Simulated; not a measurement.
# ThGa2, r2SCAN: a self-consistent calculation at fixed positions

Program: an electronic-structure code (development build), plane waves with its own PAW datasets. The cell matches entry 1523446 of the Crystallography Open Database, at 0.975 times its volume per atom.

## Input

Lengths are in Å, energies in eV and positions fractional. Keys for the starting density, mixing and convergence are left out.

```yaml
crystal:
  lattice:
    - [4.21379847, 0.0, 0.0]
    - [-2.10689924, 3.6492546, 0.0]
    - [0.0, 0.0, 4.21776533]
  atoms:
    - { symbol: Th, position: [0.0, 0.0, 0.0] }
    - { symbol: Ga, position: [0.3333, 0.6667, 0.5] }
    - { symbol: Ga, position: [0.6666, 0.3333, 0.5] }
kpoints:
  mp_grid: { grid: [5, 5, 4], shift: [0.0, 0.0, 0.5] }
magnetization:
  spin_polarized: false
scf:
  occupations: { method: fermi_dirac }
  lower_state_search: "off"
hamiltonian:
  pseudopotentials: { kind: paw }
  xc: r2scan
basis:
  ecutwfc: 500
```

## Result

- Free energy: -20827.2883 eV per cell, -6942.4294 eV per atom (its zero depends on the PAW datasets)
- Energy extrapolated to zero smearing: -20827.2721 eV per cell
- Valence electrons: 38
- k-points at the start of the run: 18
- Spin: not polarised

Electrons near each atom are the smooth valence density's integral over a sphere (radii in Å: Th 1.40, Ga 1.40). The spheres may overlap, only waves up to 11 Å⁻¹ are summed, and the values aren't ionic charges.

| Atom | Electrons |
|---|---|
| Th 1 | 8.46 |
| Ga 2 | 12.46 |
| Ga 3 | 12.46 |

Long-wave Fourier components of the smooth valence density, as its integral over the cell times exp(-iG·r), in electrons:

| h k l | d, Å | Re | Im |
|---|---|---|---|
| 0 0 1 | 4.218 | -14.8 | 0.00 |
| 1 -1 0 | 3.649 | -4.82 | 0.00 |
| 1 0 0 | 3.649 | -4.82 | 0.00 |
| 0 1 0 | 3.649 | -4.81 | 0.00 |
| 1 0 1 | 2.760 | 11.7 | 0.00 |
| 1 0 -1 | 2.760 | 11.7 | 0.00 |
| 1 -1 1 | 2.760 | 11.7 | 0.00 |
| 1 -1 -1 | 2.760 | 11.7 | 0.00 |
| 0 1 1 | 2.760 | 11.7 | 0.00 |
| 0 1 -1 | 2.760 | 11.7 | 0.00 |
| 0 0 2 | 2.109 | 15.7 | 0.00 |
| 2 -1 0 | 2.107 | 15.7 | 0.01 |
| 1 -2 0 | 2.107 | 15.7 | 0.00 |
| 1 1 0 | 2.107 | 15.7 | 0.00 |

This state isn't known to be the ground state.
